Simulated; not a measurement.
# Os4O4B2Ir, a composed functional: a self-consistent calculation at fixed positions

Program: an electronic-structure code (development build), plane waves with its own PAW datasets. The cell is a stack of two films. It was generated, and needn't be a real material.

## Input

Lengths are in Å, energies in eV and positions fractional. Keys for the starting density, mixing and convergence are left out.

```yaml
crystal:
  lattice:
    - [3.40343, -0.015904, -0.011367]
    - [0.019213, -4.055286, -0.050038]
    - [-0.03058, 0.111429, 9.140528]
  atoms:
    - { symbol: Os, position: [0.33074, 0.530107, 0.221637] }
    - { symbol: Os, position: [0.872038, 0.000867, 0.458327] }
    - { symbol: O, position: [0.313898, 0.805127, 0.366161] }
    - { symbol: O, position: [0.814295, 0.362494, 0.311054] }
    - { symbol: O, position: [0.30438, 0.205493, 0.062486] }
    - { symbol: O, position: [0.819947, 0.704565, 0.113811] }
    - { symbol: B, position: [0.669771, 0.818903, 0.838596] }
    - { symbol: B, position: [0.626754, 0.789103, 0.607392] }
    - { symbol: Ir, position: [0.171331, 0.303849, 0.723499] }
    - { symbol: Os, position: [0.673741, 0.320992, 0.947723] }
    - { symbol: Os, position: [0.140633, 0.819671, 0.9524] }
kpoints:
  mp_grid: { grid: [5, 5, 2], shift: [0.0, 0.5, 0.5] }
magnetization:
  spin_polarized: false
scf:
  occupations: { method: fermi_dirac }
  lower_state_search: "off"
hamiltonian:
  pseudopotentials: { kind: paw }
  xc: { exchange: { rpw86: 0.18, pbe: 0.82 }, correlation: pbe }
total_charge: 2
basis:
  ecutwfc: 420
```

## Result

- Free energy: -60145.6462 eV per cell, -5467.7860 eV per atom (its zero depends on the PAW datasets)
- Energy extrapolated to zero smearing: -60145.5120 eV per cell
- Valence electrons: 109
- k-points at the start of the run: 25
- Spin: not polarised

Electrons near each atom are the smooth valence density's integral over a sphere (radii in Å: Os 1.40, O 0.95, B 1.15, Ir 1.40). The spheres may overlap, only waves up to 11 Å⁻¹ are summed, and the values aren't ionic charges.

| Atom | Electrons |
|---|---|
| Os 1 | 15.76 |
| Os 2 | 15.03 |
| O 3 | 5.92 |
| O 4 | 5.70 |
| O 5 | 6.05 |
| O 6 | 5.77 |
| B 7 | 3.31 |
| B 8 | 2.78 |
| Ir 9 | 15.49 |
| Os 10 | 15.72 |
| Os 11 | 15.74 |

Long-wave Fourier components of the smooth valence density, as its integral over the cell times exp(-iG·r), in electrons:

| h k l | d, Å | Re | Im |
|---|---|---|---|
| 0 0 1 | 9.138 | 16.9 | -5.18 |
| 0 0 2 | 4.569 | 6.04 | 11.8 |
| 0 1 0 | 4.054 | -4.25 | -5.07 |
| 0 1 -1 | 3.740 | -23.3 | -7.07 |
| 0 1 1 | 3.673 | 0.77 | 5.99 |
| 1 0 0 | 3.403 | 7.79 | -7.57 |
| 1 0 -1 | 3.196 | -7.74 | -11.3 |
| 1 0 1 | 3.183 | -3.25 | 0.48 |
| 0 1 -2 | 3.070 | 24.5 | -1.37 |
| 0 0 3 | 3.046 | 10.2 | 0.56 |
| 0 1 2 | 2.996 | 18.9 | 15.2 |
| 1 0 -2 | 2.738 | 11.2 | 12.7 |
| 1 0 2 | 2.721 | -2.63 | 17.3 |
| 1 1 0 | 2.619 | 12.0 | 6.48 |

This state isn't known to be the ground state.
